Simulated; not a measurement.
# Li2P2H4O4, r2SCAN: a self-consistent calculation at fixed positions

Program: an electronic-structure code (development build), plane waves with its own PAW datasets. The cell is a known structure type with other elements put in, at an estimated volume, with no exact symmetry. It was generated, and needn't be a real material.

## Input

Lengths are in Å, energies in eV and positions fractional. Keys for the starting density, mixing and convergence are left out.

```yaml
crystal:
  lattice:
    - [-0.28320554, 5.36496622, 0.01012538]
    - [4.83510277, -2.93194072, 0.02255211]
    - [2.02024724, -0.12117162, -6.30147031]
  atoms:
    - { symbol: Li, position: [0.236945, 0.990772, 0.015861] }
    - { symbol: Li, position: [0.779046, 0.002247, 0.996109] }
    - { symbol: P, position: [0.803851, 0.610081, 0.727181] }
    - { symbol: P, position: [0.163823, 0.375177, 0.277131] }
    - { symbol: H, position: [0.665579, 0.720967, 0.566327] }
    - { symbol: H, position: [0.948379, 0.269, 0.410123] }
    - { symbol: H, position: [0.354507, 0.314624, 0.421401] }
    - { symbol: H, position: [0.028013, 0.690094, 0.582153] }
    - { symbol: O, position: [0.913848, 0.830511, 0.867546] }
    - { symbol: O, position: [0.08043, 0.154005, 0.131367] }
    - { symbol: O, position: [0.635565, 0.288522, 0.860987] }
    - { symbol: O, position: [0.387274, 0.741676, 0.142437] }
kpoints:
  mp_grid: { grid: [4, 4, 3], shift: [0.5, 0.5, 0.0] }
magnetization:
  spin_polarized: false
scf:
  occupations: { method: fermi_dirac, width: 0.029 }
  lower_state_search: "off"
hamiltonian:
  pseudopotentials: { kind: paw }
  xc: r2scan
basis:
  ecutwfc: 500
```

## Result

- Free energy: -4271.6028 eV per cell, -355.9669 eV per atom (its zero depends on the PAW datasets)
- Energy extrapolated to zero smearing: -4271.6028 eV per cell
- Valence electrons: 44
- k-points at the start of the run: 24
- Spin: not polarised

Electrons near each atom are the smooth valence density's integral over a sphere (radii in Å: Li 1.40, P 1.39, H 0.66, O 0.95). The spheres may overlap, only waves up to 11 Å⁻¹ are summed, and the values aren't ionic charges.

| Atom | Electrons |
|---|---|
| Li 1 | 4.01 |
| Li 2 | 4.36 |
| P 3 | 7.48 |
| P 4 | 6.52 |
| H 5 | 0.73 |
| H 6 | 0.93 |
| H 7 | 0.72 |
| H 8 | 0.83 |
| O 9 | 5.87 |
| O 10 | 5.83 |
| O 11 | 5.92 |
| O 12 | 5.74 |

Long-wave Fourier components of the smooth valence density, as its integral over the cell times exp(-iG·r), in electrons:

| h k l | d, Å | Re | Im |
|---|---|---|---|
| 0 0 1 | 6.313 | 15.8 | -0.30 |
| 1 -1 0 | 4.799 | 6.40 | -0.29 |
| 0 1 0 | 4.461 | 3.58 | 0.41 |
| 1 0 0 | 4.395 | 5.32 | 1.08 |
| 0 1 1 | 4.297 | 4.97 | -1.16 |
| 1 -1 -1 | 4.165 | -13.8 | -0.80 |
| 1 0 1 | 3.876 | -13.3 | 0.41 |
| 1 -1 1 | 3.549 | 15.7 | -0.29 |
| 1 0 -1 | 3.387 | 14.1 | 0.21 |
| 0 1 -1 | 3.219 | 9.95 | 1.47 |
| 0 0 2 | 3.157 | -0.65 | -0.06 |
| 0 1 2 | 3.039 | 9.38 | -1.48 |
| 1 -1 -2 | 2.862 | -8.46 | -0.14 |
| 1 -2 -1 | 2.788 | -1.40 | 0.36 |

This state isn't known to be the ground state.
